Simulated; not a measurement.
# SmPt3, PBE: a self-consistent calculation at fixed positions

Program: an electronic-structure code (development build), plane waves with its own PAW datasets. The cell matches entry 2310230 of the Crystallography Open Database, at 1.040 times its volume per atom.

## Input

Lengths are in Å, energies in eV and positions fractional. Keys for the starting density, mixing and convergence are left out.

```yaml
crystal:
  lattice:
    - [4.11624, 0.0, 0.0]
    - [0.0, 4.11624, 0.0]
    - [0.0, 0.0, 4.11624]
  atoms:
    - { symbol: Sm, position: [0.0, 0.0, 0.0] }
    - { symbol: Pt, position: [0.0, 0.5, 0.5] }
    - { symbol: Pt, position: [0.5, 0.0, 0.5] }
    - { symbol: Pt, position: [0.5, 0.5, 0.0] }
kpoints:
  mp_grid: { grid: [5, 5, 5], shift: [0.0, 0.0, 0.0] }
magnetization:
  spin_polarized: false
scf:
  occupations: { method: fermi_dirac }
  lower_state_search: "off"
hamiltonian:
  pseudopotentials: { kind: paw }
  xc: pbe
basis:
  ecutwfc: 420
```

## Result

- Free energy: -45812.5461 eV per cell, -11453.1365 eV per atom (its zero depends on the PAW datasets)
- Energy extrapolated to zero smearing: -45812.1316 eV per cell
- Valence electrons: 70
- k-points at the start of the run: 10
- Spin: not polarised

Electrons near each atom are the smooth valence density's integral over a sphere (radii in Å: Sm 1.40, Pt 1.40). The spheres may overlap, only waves up to 11 Å⁻¹ are summed, and the values aren't ionic charges.

| Atom | Electrons |
|---|---|
| Sm 1 | 13.96 |
| Pt 2 | 17.00 |
| Pt 3 | 17.00 |
| Pt 4 | 17.00 |

Long-wave Fourier components of the smooth valence density, as its integral over the cell times exp(-iG·r), in electrons:

| h k l | d, Å | Re | Im |
|---|---|---|---|
| 0 0 1 | 4.116 | -2.45 | 0.00 |
| 0 1 0 | 4.116 | -2.45 | 0.00 |
| 1 0 0 | 4.116 | -2.45 | 0.00 |
| 0 1 1 | 2.911 | -2.18 | 0.00 |
| 0 1 -1 | 2.911 | -2.18 | 0.00 |
| 1 0 1 | 2.911 | -2.18 | 0.00 |
| 1 0 -1 | 2.911 | -2.18 | 0.00 |
| 1 1 0 | 2.911 | -2.18 | 0.00 |
| 1 -1 0 | 2.911 | -2.18 | 0.00 |
| 1 1 1 | 2.377 | 31.5 | 0.00 |
| 1 1 -1 | 2.377 | 31.5 | 0.00 |
| 1 -1 1 | 2.377 | 31.5 | 0.00 |
| 1 -1 -1 | 2.377 | 31.5 | 0.00 |
| 0 0 2 | 2.058 | 25.3 | 0.00 |

This state isn't known to be the ground state.
